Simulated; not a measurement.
# SrS, r2SCAN: a self-consistent calculation at fixed positions

Program: an electronic-structure code (development build), plane waves with its own PAW datasets. The cell is a known structure type with other elements put in, at an estimated volume. It was generated, and needn't be a real material.

## Input

Lengths are in Å, energies in eV and positions fractional. Keys for the starting density, mixing and convergence are left out.

```yaml
crystal:
  lattice:
    - [0.0, 2.861643, 2.861643]
    - [2.861643, 0.0, 2.861643]
    - [2.861643, 2.861643, 0.0]
  atoms:
    - { symbol: Sr, position: [0.0, 0.0, 0.0] }
    - { symbol: S, position: [0.5, 0.5, 0.5] }
kpoints:
  mp_grid: { grid: [5, 5, 5], shift: [0.0, 0.0, 0.0] }
magnetization:
  spin_polarized: false
scf:
  occupations: { method: fermi_dirac }
  lower_state_search: "off"
hamiltonian:
  pseudopotentials: { kind: paw }
  xc: r2scan
basis:
  ecutwfc: 500
```

## Result

- Free energy: -4465.5925 eV per cell, -2232.7962 eV per atom (its zero depends on the PAW datasets)
- Energy extrapolated to zero smearing: -4465.5925 eV per cell
- Valence electrons: 16
- k-points at the start of the run: 10
- Spin: not polarised

Electrons near each atom are the smooth valence density's integral over a sphere (radii in Å: Sr 1.40, S 1.32). The spheres may overlap, only waves up to 11 Å⁻¹ are summed, and the values aren't ionic charges.

| Atom | Electrons |
|---|---|
| Sr 1 | 8.14 |
| S 2 | 5.51 |

Long-wave Fourier components of the smooth valence density, as its integral over the cell times exp(-iG·r), in electrons:

| h k l | d, Å | Re | Im |
|---|---|---|---|
| 0 0 1 | 3.304 | 2.00 | 0.00 |
| 0 1 0 | 3.304 | 2.00 | 0.00 |
| 1 0 0 | 3.304 | 2.00 | 0.00 |
| 1 1 1 | 3.304 | 2.00 | 0.00 |
| 0 1 1 | 2.862 | 6.93 | 0.00 |
| 1 0 1 | 2.862 | 6.93 | 0.00 |
| 1 1 0 | 2.862 | 6.93 | 0.00 |
| 0 1 -1 | 2.023 | 3.19 | 0.00 |
| 1 0 -1 | 2.023 | 3.19 | 0.00 |
| 1 1 2 | 2.023 | 3.19 | 0.00 |
| 1 -1 0 | 2.023 | 3.19 | 0.00 |
| 1 2 1 | 2.023 | 3.19 | 0.00 |
| 2 1 1 | 2.023 | 3.19 | 0.00 |
| 0 1 2 | 1.726 | 1.26 | 0.00 |

This state isn't known to be the ground state.
